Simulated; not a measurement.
# ZnF6Sn, PBE: a self-consistent calculation at fixed positions

Program: an electronic-structure code (development build), plane waves with its own PAW datasets. The cell is strained, with displaced atoms. It was generated, and needn't be a real material.

## Input

Lengths are in Å, energies in eV and positions fractional. Keys for the starting density, mixing and convergence are left out.

```yaml
crystal:
  lattice:
    - [5.224034, -0.039365, 0.044406]
    - [-2.646108, 4.564393, -0.031291]
    - [-2.584216, 1.525331, 4.661886]
  atoms:
    - { symbol: Zn, position: [0.490488, 0.507558, 0.487044] }
    - { symbol: F, position: [0.438162, 0.992175, 0.239144] }
    - { symbol: F, position: [0.050841, 0.19992, 0.257507] }
    - { symbol: F, position: [0.817557, 0.571396, 0.271395] }
    - { symbol: F, position: [0.629338, 0.043386, 0.773056] }
    - { symbol: F, position: [0.001902, 0.81468, 0.752806] }
    - { symbol: F, position: [0.163257, 0.375159, 0.752319] }
    - { symbol: Sn, position: [0.991413, 0.009067, 0.955211] }
kpoints:
  mp_grid: { grid: [4, 4, 4], shift: [0.5, 0.0, 0.5] }
magnetization:
  spin_polarized: false
scf:
  occupations: { method: fermi_dirac }
  lower_state_search: "off"
hamiltonian:
  pseudopotentials: { kind: paw }
  xc: pbe
basis:
  ecutwfc: 420
```

## Result

- Free energy: -14191.9250 eV per cell, -1773.9906 eV per atom (its zero depends on the PAW datasets)
- Energy extrapolated to zero smearing: -14191.9250 eV per cell
- Valence electrons: 68
- k-points at the start of the run: 32
- Spin: not polarised

Electrons near each atom are the smooth valence density's integral over a sphere (radii in Å: Zn 1.40, F 0.96, Sn 1.40). The spheres may overlap, only waves up to 11 Å⁻¹ are summed, and the values aren't ionic charges.

| Atom | Electrons |
|---|---|
| Zn 1 | 10.50 |
| F 2 | 6.64 |
| F 3 | 6.65 |
| F 4 | 6.63 |
| F 5 | 6.84 |
| F 6 | 6.74 |
| F 7 | 6.87 |
| Sn 8 | 13.77 |

Long-wave Fourier components of the smooth valence density, as the integral over the cell of the density times exp(-iG·r), in electrons:

| h k l | d, Å | Re | Im |
|---|---|---|---|
| 0 0 1 | 4.687 | 0.69 | 1.95 |
| 0 1 0 | 4.329 | 7.20 | -3.41 |
| 1 -1 -1 | 4.315 | 5.82 | -1.63 |
| 1 0 0 | 4.301 | 8.49 | 0.43 |
| 1 -1 0 | 3.854 | 15.1 | 2.24 |
| 0 1 1 | 3.810 | 17.6 | 3.53 |
| 1 0 -1 | 3.768 | 14.6 | -5.01 |
| 1 0 1 | 2.787 | 15.7 | 5.59 |
| 0 1 -1 | 2.785 | 18.8 | -5.02 |
| 1 -1 -2 | 2.761 | 17.4 | -3.87 |
| 1 -2 -1 | 2.638 | 2.15 | 1.58 |
| 2 -1 -1 | 2.611 | 2.16 | 4.04 |
| 1 1 0 | 2.604 | 1.24 | -0.07 |
| 1 -1 1 | 2.411 | -7.34 | 2.31 |

This state isn't known to be the ground state.
